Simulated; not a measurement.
# Hg4Er2, r2SCAN: a self-consistent calculation at fixed positions

Program: an electronic-structure code (development build), plane waves with its own PAW datasets. The cell is a known structure type with other elements put in, at an estimated volume. It was generated, and needn't be a real material.

## Input

Lengths are in Å, energies in eV and positions fractional. Keys for the starting density, mixing and convergence are left out.

```yaml
crystal:
  lattice:
    - [2.355059, 4.07908, 0.0]
    - [-2.355059, 4.07908, 0.0]
    - [0.0, 0.0, 7.319251]
  atoms:
    - { symbol: Hg, position: [0.3333, 0.3334, 0.04] }
    - { symbol: Hg, position: [0.6666, 0.6667, 0.54] }
    - { symbol: Hg, position: [0.3333, 0.3334, 0.46] }
    - { symbol: Hg, position: [0.6667, 0.6667, 0.96] }
    - { symbol: Er, position: [0.0, 0.0, 0.25], spin: 3.0 }
    - { symbol: Er, position: [0.0, 0.0, 0.75], spin: 3.0 }
kpoints:
  mp_grid: { grid: [5, 5, 3], shift: [0.0, 0.0, 0.5] }
magnetization:
  spin_polarized: true
  magnetic_field: -27.96
scf:
  occupations: { method: fermi_dirac }
hamiltonian:
  pseudopotentials: { kind: paw }
  xc: r2scan
basis:
  ecutwfc: 500
```

## Result

- Free energy: -79513.2561 eV per cell, -13252.2093 eV per atom (its zero depends on the PAW datasets)
- Energy extrapolated to zero smearing: -79513.1333 eV per cell
- Valence electrons: 124
- k-points at the start of the run: 24
- Spin: collinear
- Total spin moment of the cell: about -5.9 μB

Electrons near each atom are the smooth valence density's integral over a sphere (radii in Å: Hg 1.40, Er 1.40). The spheres may overlap, only waves up to 11 Å⁻¹ are summed, and the values aren't ionic charges. The spin moments are the program's own, from other spheres that don't overlap.

| Atom | Electrons | Spin moment, μB |
|---|---|---|
| Hg 1 | 18.78 | -0.01 |
| Hg 2 | 18.78 | -0.01 |
| Hg 3 | 18.78 | -0.01 |
| Hg 4 | 18.78 | -0.01 |
| Er 5 | 19.77 | -2.83 |
| Er 6 | 19.77 | -2.83 |

Long-wave Fourier components of the smooth valence density, as the integral over the cell of the density times exp(-iG·r), in electrons:

| h k l | d, Å | Re | Im |
|---|---|---|---|
| 0 1 0 | 4.079 | 3.21 | 0.01 |
| 1 0 0 | 4.079 | 3.22 | 0.00 |
| 1 1 0 | 4.079 | 3.22 | 0.00 |
| 0 0 2 | 3.660 | 18.4 | 0.00 |
| 0 1 1 | 3.563 | -12.3 | 0.00 |
| 0 1 -1 | 3.563 | 12.3 | 0.00 |
| 1 0 1 | 3.563 | -12.2 | 0.00 |
| 1 0 -1 | 3.563 | 12.3 | 0.01 |
| 1 1 1 | 3.563 | 12.2 | 0.00 |
| 1 1 -1 | 3.563 | -12.3 | 0.01 |
| 0 1 2 | 2.724 | -46.9 | 0.01 |
| 0 1 -2 | 2.724 | -46.9 | 0.01 |
| 1 0 2 | 2.724 | -46.9 | 0.00 |
| 1 0 -2 | 2.724 | -46.9 | -0.01 |

This state isn't known to be the ground state. An open f shell has many self-consistent states, and a run often ends in a higher one.
